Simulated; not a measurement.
# Fe2SIn2, LDA: a self-consistent calculation at fixed positions

Program: an electronic-structure code (development build), plane waves with its own PAW datasets. The cell is a known structure type with other elements put in, at an estimated volume. It was generated, and needn't be a real material.

## Input

Lengths are in Å, energies in eV and positions fractional. Keys for the starting density, mixing and convergence are left out.

```yaml
crystal:
  lattice:
    - [1.94895219, 3.37568208, 0.0]
    - [-1.94895219, 3.37568208, 0.0]
    - [0.0, 0.0, 6.93297102]
  atoms:
    - { symbol: Fe, position: [0.6667, 0.6666, 0.2793] }
    - { symbol: Fe, position: [0.3333, 0.3334, 0.7207] }
    - { symbol: S, position: [0.0, 0.0, 0.0] }
    - { symbol: In, position: [0.6667, 0.6666, 0.6287] }
    - { symbol: In, position: [0.3333, 0.3334, 0.3713] }
kpoints:
  mp_grid: { grid: [5, 5, 3], shift: [0.0, 0.0, 0.0] }
magnetization:
  spin_polarized: false
scf:
  occupations: { method: fermi_dirac }
  lower_state_search: "off"
hamiltonian:
  pseudopotentials: { kind: paw }
  xc: lda
basis:
  ecutwfc: 420
```

## Result

- Free energy: -20617.5076 eV per cell, -4123.5015 eV per atom (its zero depends on the PAW datasets)
- Energy extrapolated to zero smearing: -20617.3368 eV per cell
- Valence electrons: 64
- k-points at the start of the run: 24
- Spin: not polarised

Electrons near each atom are the smooth valence density's integral over a sphere (radii in Å: Fe 1.40, S 1.32, In 1.40). The spheres may overlap, only waves up to 11 Å⁻¹ are summed, and the values aren't ionic charges.

| Atom | Electrons |
|---|---|
| Fe 1 | 15.94 |
| Fe 2 | 15.94 |
| S 3 | 4.94 |
| In 4 | 12.06 |
| In 5 | 12.06 |

Long-wave Fourier components of the smooth valence density, as its integral over the cell times exp(-iG·r), in electrons:

| h k l | d, Å | Re | Im |
|---|---|---|---|
| 0 0 1 | 6.933 | -16.2 | 0.00 |
| 0 0 2 | 3.466 | -20.5 | 0.00 |
| 0 1 0 | 3.376 | -17.5 | 0.00 |
| 1 1 0 | 3.376 | -17.4 | 0.00 |
| 1 0 0 | 3.376 | -17.4 | 0.00 |
| 0 1 1 | 3.035 | 20.1 | 0.00 |
| 0 1 -1 | 3.035 | -0.06 | 0.00 |
| 1 1 1 | 3.035 | -0.07 | 0.00 |
| 1 1 -1 | 3.035 | 20.1 | 0.00 |
| 1 0 1 | 3.035 | 20.1 | 0.00 |
| 1 0 -1 | 3.035 | -0.07 | 0.00 |
| 0 1 2 | 2.418 | 15.2 | 0.00 |
| 0 1 -2 | 2.418 | 7.01 | 0.00 |
| 1 1 2 | 2.418 | 7.00 | 0.00 |

This state isn't known to be the ground state.
